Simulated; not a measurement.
# Ta, PBE: a self-consistent calculation at fixed positions

Program: an electronic-structure code (development build), plane waves with its own PAW datasets. The cell matches entry 1534932 of the Crystallography Open Database, at 0.994 times its volume per atom.

## Input

Lengths are in Å, energies in eV and positions fractional. Keys for the starting density, mixing and convergence are left out.

```yaml
crystal:
  lattice:
    - [0.0, 2.10546, 2.10546]
    - [2.10546, 0.0, 2.10546]
    - [2.10546, 2.10546, 0.0]
  atoms:
    - { symbol: Ta, position: [0.0, 0.0, 0.0] }
kpoints:
  mp_grid: { grid: [7, 7, 7], shift: [0.0, 0.0, 0.0] }
magnetization:
  spin_polarized: false
scf:
  occupations: { method: fermi_dirac }
  lower_state_search: "off"
hamiltonian:
  pseudopotentials: { kind: paw }
  xc: pbe
basis:
  ecutwfc: 420
```

## Result

- Free energy: -9932.0189 eV per cell, -9932.0189 eV per atom (its zero depends on the PAW datasets)
- Energy extrapolated to zero smearing: -9931.9969 eV per cell
- Valence electrons: 13
- k-points at the start of the run: 20
- Spin: not polarised

Electrons near each atom are the smooth valence density's integral over a sphere (radii in Å: Ta 1.40). The spheres may overlap, only waves up to 11 Å⁻¹ are summed, and the values aren't ionic charges.

| Atom | Electrons |
|---|---|
| Ta 1 | 11.27 |

Long-wave Fourier components of the smooth valence density, as its integral over the cell times exp(-iG·r), in electrons:

| h k l | d, Å | Re | Im |
|---|---|---|---|
| 0 0 1 | 2.431 | 4.87 | 0.00 |
| 0 1 0 | 2.431 | 4.87 | 0.00 |
| 1 0 0 | 2.431 | 4.87 | 0.00 |
| 1 1 1 | 2.431 | 4.87 | 0.00 |
| 0 1 1 | 2.106 | 3.77 | 0.00 |
| 1 0 1 | 2.106 | 3.77 | 0.00 |
| 1 1 0 | 2.106 | 3.77 | 0.00 |
| 0 1 -1 | 1.489 | 1.60 | 0.00 |
| 1 0 -1 | 1.489 | 1.60 | 0.00 |
| 1 1 2 | 1.489 | 1.60 | 0.00 |
| 1 2 1 | 1.489 | 1.60 | 0.00 |
| 1 -1 0 | 1.489 | 1.60 | 0.00 |
| 2 1 1 | 1.489 | 1.60 | 0.00 |
| 0 1 2 | 1.270 | 0.65 | 0.00 |

This state isn't known to be the ground state.
